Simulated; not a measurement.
# Os2Pt4, PBE: a self-consistent calculation at fixed positions

Program: an electronic-structure code (development build), plane waves with its own PAW datasets. The cell is a known structure type with other elements put in, at an estimated volume. It was generated, and needn't be a real material.

## Input

Lengths are in Å, energies in eV and positions fractional. Keys for the starting density, mixing and convergence are left out.

```yaml
crystal:
  lattice:
    - [5.55305755, 0.0, 0.0]
    - [0.0, 3.40486349, 0.0]
    - [0.0, 0.0, 4.85596194]
  atoms:
    - { symbol: Os, position: [0.25, 0.25, 0.1535], spin: 2, spin_axis: [-0.94702, -0.24015, -0.21325] }
    - { symbol: Os, position: [0.75, 0.75, 0.8465], spin: 2, spin_axis: [-0.3704, -0.21863, 0.90277] }
    - { symbol: Pt, position: [0.058, 0.25, 0.632] }
    - { symbol: Pt, position: [0.442, 0.25, 0.632] }
    - { symbol: Pt, position: [0.558, 0.75, 0.368] }
    - { symbol: Pt, position: [0.942, 0.75, 0.368] }
kpoints:
  mp_grid: { grid: [3, 5, 4], shift: [0.0, 0.0, 0.0] }
magnetization:
  noncollinear: true
  spin_orbit: false
scf:
  occupations: { method: gaussian, width: 0.0562 }
hamiltonian:
  pseudopotentials: { kind: paw }
  xc: pbe
basis:
  ecutwfc: 420
```

## Result

- Free energy: -72846.3118 eV per cell, -12141.0520 eV per atom (its zero depends on the PAW datasets)
- Energy extrapolated to zero smearing: -72846.3066 eV per cell
- Valence electrons: 104
- k-points at the start of the run: 18
- Spin: spinor wavefunctions, with every site's spin moment under 0.01 μB

Electrons near each atom are the smooth valence density's integral over a sphere (radii in Å: Os 1.40, Pt 1.40). The spheres may overlap, only waves up to 11 Å⁻¹ are summed, and the values aren't ionic charges.

| Atom | Electrons |
|---|---|
| Os 1 | 14.95 |
| Os 2 | 14.95 |
| Pt 3 | 18.33 |
| Pt 4 | 18.33 |
| Pt 5 | 18.33 |
| Pt 6 | 18.33 |

Long-wave Fourier components of the smooth valence density, as its integral over the cell times exp(-iG·r), in electrons:

| h k l | d, Å | Re | Im |
|---|---|---|---|
| 0 0 1 | 4.856 | -24.9 | 0.00 |
| 1 0 1 | 3.655 | -4.44 | 0.00 |
| 1 0 -1 | 3.655 | 4.44 | 0.00 |
| 1 1 0 | 2.903 | -32.3 | 0.00 |
| 1 -1 0 | 2.903 | 32.3 | 0.00 |
| 0 1 1 | 2.788 | 15.8 | 0.00 |
| 0 1 -1 | 2.788 | -15.8 | 0.00 |
| 2 0 0 | 2.776 | 13.3 | 0.00 |
| 1 1 1 | 2.491 | 0.38 | 0.00 |
| 1 1 -1 | 2.491 | 0.38 | 0.00 |
| 1 -1 1 | 2.491 | -0.38 | 0.00 |
| 1 -1 -1 | 2.491 | -0.38 | 0.00 |
| 0 0 2 | 2.428 | -7.93 | 0.00 |
| 2 0 1 | 2.410 | -24.9 | 0.00 |

This state isn't known to be the ground state.
